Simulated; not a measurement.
# F2Tm, PBE: a self-consistent calculation at fixed positions

Program: an electronic-structure code (development build), plane waves with its own PAW datasets. The cell is a known structure type with other elements put in, at an estimated volume. It was generated, and needn't be a real material.

## Input

Lengths are in Å, energies in eV and positions fractional. Keys for the starting density, mixing and convergence are left out.

```yaml
crystal:
  lattice:
    - [3.84193, 0.0, 0.0]
    - [-1.920965, 3.32721, 0.0]
    - [0.0, 0.0, 3.745358]
  atoms:
    - { symbol: F, position: [0.3333, 0.6667, 0.5] }
    - { symbol: F, position: [0.6666, 0.3333, 0.5] }
    - { symbol: Tm, position: [0.0, 0.0, 0.0] }
kpoints:
  mp_grid: { grid: [5, 5, 5], shift: [0.0, 0.0, 0.5] }
magnetization:
  spin_polarized: false
scf:
  occupations: { method: fermi_dirac, width: 0.0651 }
  lower_state_search: "off"
hamiltonian:
  pseudopotentials: { kind: paw }
  xc: pbe
basis:
  ecutwfc: 420
```

## Result

- Free energy: -14530.1209 eV per cell, -4843.3736 eV per atom (its zero depends on the PAW datasets)
- Energy extrapolated to zero smearing: -14529.9993 eV per cell
- Valence electrons: 37
- k-points at the start of the run: 27
- Spin: not polarised

Electrons near each atom are the smooth valence density's integral over a sphere (radii in Å: F 0.96, Tm 1.40). The spheres may overlap, only waves up to 11 Å⁻¹ are summed, and the values aren't ionic charges.

| Atom | Electrons |
|---|---|
| F 1 | 6.67 |
| F 2 | 6.67 |
| Tm 3 | 20.67 |

Long-wave Fourier components of the smooth valence density, as its integral over the cell times exp(-iG·r), in electrons:

| h k l | d, Å | Re | Im |
|---|---|---|---|
| 0 0 1 | 3.745 | 5.33 | 0.00 |
| 0 1 0 | 3.327 | 10.9 | 0.00 |
| 1 0 0 | 3.327 | 10.9 | 0.00 |
| 1 -1 0 | 3.327 | 10.9 | 0.00 |
| 0 1 1 | 2.487 | 19.1 | 0.00 |
| 0 1 -1 | 2.487 | 19.1 | 0.00 |
| 1 0 1 | 2.487 | 19.1 | 0.00 |
| 1 0 -1 | 2.487 | 19.1 | 0.00 |
| 1 -1 1 | 2.487 | 19.1 | 0.00 |
| 1 -1 -1 | 2.487 | 19.1 | 0.00 |
| 1 1 0 | 1.921 | 18.9 | 0.00 |
| 1 -2 0 | 1.921 | 18.9 | 0.00 |
| 2 -1 0 | 1.921 | 18.9 | 0.00 |
| 0 0 2 | 1.873 | 18.3 | 0.00 |

This state isn't known to be the ground state.
